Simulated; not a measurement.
# Sb4Nb, a composed functional: a self-consistent calculation at fixed positions

Program: an electronic-structure code (development build), plane waves with its own PAW datasets. The cell is a crystal's, with a point defect. It was generated, and needn't be a real material.

## Input

Lengths are in Å, energies in eV and positions fractional. Keys for the starting density, mixing and convergence are left out.

```yaml
crystal:
  lattice:
    - [-0.056079, 3.556098, 0.109037]
    - [5.110727, -1.857098, -0.102155]
    - [-0.898338, 1.576125, -7.255887]
  atoms:
    - { symbol: Sb, position: [0.183109, 0.224957, 0.96077] }
    - { symbol: Sb, position: [0.800959, 0.759657, 0.040552] }
    - { symbol: Nb, position: [0.136308, 0.578527, 0.314937] }
    - { symbol: Sb, position: [0.577997, 0.768467, 0.604197] }
    - { symbol: Sb, position: [0.364176, 0.202171, 0.396784] }
kpoints:
  mp_grid: { grid: [6, 4, 3], shift: [0.5, 0.5, 0.5] }
magnetization:
  spin_polarized: false
scf:
  occupations: { method: fermi_dirac }
  lower_state_search: "off"
hamiltonian:
  pseudopotentials: { kind: paw }
  xc: { exchange: rpbe, correlation: lda }
basis:
  ecutwfc: 420
```

## Result

- Free energy: -30807.4948 eV per cell, -6161.4990 eV per atom (its zero depends on the PAW datasets)
- Energy extrapolated to zero smearing: -30807.4440 eV per cell
- Valence electrons: 73
- k-points at the start of the run: 36
- Spin: not polarised

Electrons near each atom are the smooth valence density's integral over a sphere (radii in Å: Sb 1.40, Nb 1.40). The spheres may overlap, only waves up to 11 Å⁻¹ are summed, and the values aren't ionic charges.

| Atom | Electrons |
|---|---|
| Sb 1 | 13.19 |
| Sb 2 | 13.29 |
| Nb 3 | 11.44 |
| Sb 4 | 13.12 |
| Sb 5 | 13.21 |

Long-wave Fourier components of the smooth valence density, as its integral over the cell times exp(-iG·r), in electrons:

| h k l | d, Å | Re | Im |
|---|---|---|---|
| 0 0 1 | 7.308 | 0.11 | -10.6 |
| 0 1 0 | 5.050 | -1.35 | 5.38 |
| 0 1 -1 | 4.387 | 5.72 | -8.61 |
| 0 1 1 | 3.955 | -1.81 | 4.34 |
| 0 0 2 | 3.654 | 17.7 | 5.89 |
| 1 -1 0 | 3.317 | 20.0 | 3.53 |
| 1 0 0 | 3.294 | -2.84 | -7.99 |
| 1 -1 1 | 3.288 | 4.87 | 3.81 |
| 1 0 1 | 3.166 | 8.35 | -0.82 |
| 0 1 -2 | 3.129 | -16.6 | 0.34 |
| 1 0 -1 | 2.863 | 21.6 | 9.05 |
| 0 1 2 | 2.816 | 28.1 | -4.19 |
| 1 -1 -1 | 2.809 | 20.2 | -5.90 |
| 1 -1 2 | 2.757 | 30.4 | -4.40 |

This state isn't known to be the ground state.
